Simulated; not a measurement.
# Li4Bi2Ge2O8, PBE: a self-consistent calculation at fixed positions

Program: an electronic-structure code (development build), plane waves with its own PAW datasets. The cell is a known structure type with other elements put in, then strained and with its atoms displaced. It was generated, and needn't be a real material.

## Input

Lengths are in Å, energies in eV and positions fractional. Keys for the starting density, mixing and convergence are left out.

```yaml
crystal:
  lattice:
    - [5.178712, 0.030886, -0.009348]
    - [0.032667, 5.494236, 0.063825]
    - [-0.051317, 0.078805, 6.784215]
  atoms:
    - { symbol: Li, position: [0.979998, 0.177246, 0.544792] }
    - { symbol: Li, position: [0.465099, 0.86034, 0.052323] }
    - { symbol: Li, position: [0.487525, 0.307167, 0.74563] }
    - { symbol: Li, position: [0.022752, 0.683729, 0.232569] }
    - { symbol: Bi, position: [0.525848, 0.340914, 0.229044] }
    - { symbol: Bi, position: [0.006455, 0.6865, 0.750534] }
    - { symbol: Ge, position: [0.989875, 0.157039, 0.972972] }
    - { symbol: Ge, position: [0.497579, 0.818592, 0.500408] }
    - { symbol: O, position: [0.375636, 0.152909, 0.035241] }
    - { symbol: O, position: [0.901883, 0.856982, 0.50804] }
    - { symbol: O, position: [0.42089, 0.132631, 0.463806] }
    - { symbol: O, position: [0.970832, 0.834806, 0.952844] }
    - { symbol: O, position: [0.385256, 0.676161, 0.220317] }
    - { symbol: O, position: [0.897188, 0.332158, 0.721261] }
    - { symbol: O, position: [0.841044, 0.355662, 0.18854] }
    - { symbol: O, position: [0.366013, 0.623915, 0.685974] }
kpoints:
  mp_grid: { grid: [4, 4, 3], shift: [0.0, 0.5, 0.0] }
magnetization:
  spin_polarized: false
scf:
  occupations: { method: fermi_dirac }
  lower_state_search: "off"
hamiltonian:
  pseudopotentials: { kind: paw }
  xc: pbe
basis:
  ecutwfc: 420
```

## Result

- Free energy: -38726.9115 eV per cell, -2420.4320 eV per atom (its zero depends on the PAW datasets)
- Energy extrapolated to zero smearing: -38726.8507 eV per cell
- Valence electrons: 118
- k-points at the start of the run: 24
- Spin: not polarised

Electrons near each atom are the smooth valence density's integral over a sphere (radii in Å: Li 1.40, Bi 1.40, Ge 1.40, O 0.95). The spheres may overlap, only waves up to 11 Å⁻¹ are summed, and the values aren't ionic charges.

| Atom | Electrons |
|---|---|
| Li 1 | 4.74 |
| Li 2 | 5.15 |
| Li 3 | 3.24 |
| Li 4 | 3.33 |
| Bi 5 | 14.51 |
| Bi 6 | 14.54 |
| Ge 7 | 13.69 |
| Ge 8 | 13.88 |
| O 9 | 5.87 |
| O 10 | 5.77 |
| O 11 | 5.79 |
| O 12 | 6.21 |
| O 13 | 5.84 |
| O 14 | 5.80 |
| O 15 | 6.06 |
| O 16 | 5.85 |

Long-wave Fourier components of the smooth valence density, as its integral over the cell times exp(-iG·r), in electrons:

| h k l | d, Å | Re | Im |
|---|---|---|---|
| 0 0 1 | 6.783 | 1.31 | 1.50 |
| 0 1 0 | 5.493 | 2.00 | 1.54 |
| 1 0 0 | 5.178 | 0.88 | -0.90 |
| 0 1 1 | 4.318 | -13.0 | -17.0 |
| 0 1 -1 | 4.221 | 12.9 | -19.5 |
| 1 0 -1 | 4.135 | 18.6 | -25.9 |
| 1 0 1 | 4.097 | 20.0 | 23.6 |
| 1 1 0 | 3.791 | 9.76 | -0.82 |
| 1 -1 0 | 3.745 | -4.14 | -2.50 |
| 0 0 2 | 3.391 | 3.50 | -9.91 |
| 1 1 1 | 3.322 | 6.28 | -4.70 |
| 1 -1 -1 | 3.311 | 11.1 | -4.55 |
| 1 1 -1 | 3.296 | 12.4 | 4.10 |
| 1 -1 1 | 3.248 | 1.78 | -7.25 |

This state isn't known to be the ground state.
